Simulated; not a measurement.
# Nb2As4Rh2BaB2, PBE: a self-consistent calculation at fixed positions

Program: an electronic-structure code (development build), plane waves with its own PAW datasets. The cell is a stack of two films. It was generated, and needn't be a real material.

## Input

Lengths are in Å, energies in eV and positions fractional. Keys for the starting density, mixing and convergence are left out.

```yaml
crystal:
  lattice:
    - [7.030302, 0.039309, 0.057943]
    - [0.590985, -3.44577, -0.022427]
    - [0.068853, 0.06452, 8.319228]
  atoms:
    - { symbol: Nb, position: [0.351752, 0.833355, 0.342861], spin: 1.0 }
    - { symbol: Nb, position: [0.835286, 0.349142, 0.166614], spin: 1.0 }
    - { symbol: As, position: [0.578668, 0.843213, 0.108019] }
    - { symbol: As, position: [0.614537, 0.296627, 0.416378] }
    - { symbol: As, position: [0.166893, 0.332161, 0.138591] }
    - { symbol: As, position: [0.008152, 0.821877, 0.362534] }
    - { symbol: Rh, position: [0.181735, 0.418499, 0.673919], spin: 1.0 }
    - { symbol: Rh, position: [0.296115, 0.877607, 0.888552], spin: 1.0 }
    - { symbol: Ba, position: [0.7458, 0.167457, 0.776279] }
    - { symbol: B, position: [0.176507, 0.426861, 0.903672] }
    - { symbol: B, position: [0.304406, 0.882488, 0.636027] }
kpoints:
  mp_grid: { grid: [3, 5, 2], shift: [0.5, 0.5, 0.0] }
magnetization:
  spin_polarized: true
scf:
  occupations: { method: cold, width: 0.0346 }
hamiltonian:
  pseudopotentials: { kind: paw }
  xc: pbe
basis:
  ecutwfc: 420
```

## Result

- Free energy: -47594.9445 eV per cell, -4326.8131 eV per atom (its zero depends on the PAW datasets)
- Energy extrapolated to zero smearing: -47594.9441 eV per cell
- Valence electrons: 136
- k-points at the start of the run: 16
- Spin: collinear
- Total spin moment of the cell: about 0.1 μB

Electrons near each atom are the smooth valence density's integral over a sphere (radii in Å: Nb 1.40, As 1.40, Rh 1.40, Ba 1.40, B 1.15). The spheres may overlap, only waves up to 11 Å⁻¹ are summed, and the values aren't ionic charges. The spin moments are the program's own, from other spheres that don't overlap.

| Atom | Electrons | Spin moment, μB |
|---|---|---|
| Nb 1 | 11.57 | 0.02 |
| Nb 2 | 11.72 | 0.03 |
| As 3 | 14.42 | 0.00 |
| As 4 | 14.22 | 0.00 |
| As 5 | 14.62 | 0.00 |
| As 6 | 14.24 | 0.00 |
| Rh 7 | 16.82 | 0.00 |
| Rh 8 | 16.84 | 0.01 |
| Ba 9 | 7.41 | 0.00 |
| B 10 | 3.64 | 0.00 |
| B 11 | 3.13 | 0.00 |

Long-wave Fourier components of the smooth valence density, as its integral over the cell times exp(-iG·r), in electrons:

| h k l | d, Å | Re | Im |
|---|---|---|---|
| 0 0 1 | 8.318 | 4.75 | -21.2 |
| 1 0 0 | 6.935 | -0.80 | -22.2 |
| 1 0 1 | 5.377 | 13.6 | -3.77 |
| 1 0 -1 | 5.278 | -20.1 | -4.50 |
| 0 0 2 | 4.159 | -13.5 | 3.10 |
| 1 0 2 | 3.597 | -9.58 | -0.88 |
| 1 0 -2 | 3.537 | -14.8 | 11.9 |
| 2 0 0 | 3.467 | -17.4 | -19.3 |
| 0 1 0 | 3.449 | 1.58 | -1.57 |
| 1 1 0 | 3.312 | -1.04 | -5.75 |
| 2 0 1 | 3.222 | -15.3 | -18.0 |
| 0 1 -1 | 3.203 | 2.27 | 6.38 |
| 2 0 -1 | 3.179 | -8.46 | 24.3 |
| 0 1 1 | 3.168 | 9.31 | 1.37 |

This state isn't known to be the ground state.
